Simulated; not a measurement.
# Nb4Se8Ga, a composed functional: a self-consistent calculation at fixed positions

Program: an electronic-structure code (development build), plane waves with its own PAW datasets. The cell is a slab in vacuum. It was generated, and needn't be a real material.

## Input

Lengths are in Å, energies in eV and positions fractional. Keys for the starting density, mixing and convergence are left out.

```yaml
crystal:
  lattice:
    - [7.661054, 0.0, 0.0]
    - [3.593399, 6.421025, 0.0]
    - [0.0, 0.0, 13.475866]
  atoms:
    - { symbol: Nb, position: [0.932837, 0.471169, 0.150534] }
    - { symbol: Nb, position: [0.464892, 0.954514, 0.136695] }
    - { symbol: Nb, position: [0.64677, 0.673795, 0.342703] }
    - { symbol: Nb, position: [0.515902, 0.546461, 0.162628] }
    - { symbol: Se, position: [0.291885, 0.845476, 0.276091] }
    - { symbol: Se, position: [0.7891, 0.274632, 0.2392] }
    - { symbol: Se, position: [0.667142, 0.628351, 0.034652] }
    - { symbol: Se, position: [0.816313, 0.830116, 0.2465] }
    - { symbol: Se, position: [0.612571, 0.168446, 0.043063] }
    - { symbol: Se, position: [0.173247, 0.629865, 0.049453] }
    - { symbol: Se, position: [0.279967, 0.300065, 0.254488] }
    - { symbol: Se, position: [0.141626, 0.162381, 0.037498] }
    - { symbol: Ga, position: [0.311572, 0.322254, 0.433708] }
kpoints:
  mp_grid: { grid: [3, 3, 1], shift: [0.5, 0.0, 0.0] }
magnetization:
  spin_polarized: false
scf:
  occupations: { method: fermi_dirac, width: 0.0374 }
  lower_state_search: "off"
hamiltonian:
  pseudopotentials: { kind: paw }
  xc: { exchange: r2scan, correlation: pbesol }
basis:
  ecutwfc: 500
```

## Result

- Free energy: -65953.4242 eV per cell, -5073.3403 eV per atom (its zero depends on the PAW datasets)
- Energy extrapolated to zero smearing: -65953.3966 eV per cell
- Valence electrons: 193
- k-points at the start of the run: 5
- Spin: not polarised

Electrons near each atom are the smooth valence density's integral over a sphere (radii in Å: Nb 1.40, Se 1.40, Ga 1.40). The spheres may overlap, only waves up to 11 Å⁻¹ are summed, and the values aren't ionic charges.

| Atom | Electrons |
|---|---|
| Nb 1 | 11.35 |
| Nb 2 | 11.24 |
| Nb 3 | 11.25 |
| Nb 4 | 11.61 |
| Se 5 | 15.21 |
| Se 6 | 15.30 |
| Se 7 | 15.50 |
| Se 8 | 15.14 |
| Se 9 | 14.87 |
| Se 10 | 14.82 |
| Se 11 | 15.15 |
| Se 12 | 15.04 |
| Ga 13 | 11.63 |

Long-wave Fourier components of the smooth valence density, as its integral over the cell times exp(-iG·r), in electrons:

| h k l | d, Å | Re | Im |
|---|---|---|---|
| 0 0 1 | 13.476 | 62.8 | -124 |
| 0 0 2 | 6.738 | -13.9 | -38.5 |
| 1 0 0 | 6.685 | -22.3 | -2.14 |
| 1 1 0 | 6.472 | -20.9 | -14.4 |
| 0 1 0 | 6.421 | -17.6 | -4.07 |
| 1 0 1 | 5.989 | 2.95 | 22.5 |
| 1 0 -1 | 5.989 | -3.95 | -4.79 |
| 1 1 1 | 5.834 | -11.6 | 1.00 |
| 1 1 -1 | 5.834 | 14.7 | -21.4 |
| 0 1 1 | 5.797 | -0.93 | 9.56 |
| 0 1 -1 | 5.797 | -6.47 | -8.09 |
| 1 0 2 | 4.746 | 5.63 | -12.2 |
| 1 0 -2 | 4.746 | -10.3 | -12.0 |
| 1 1 2 | 4.668 | -11.1 | 9.12 |

This state isn't known to be the ground state.
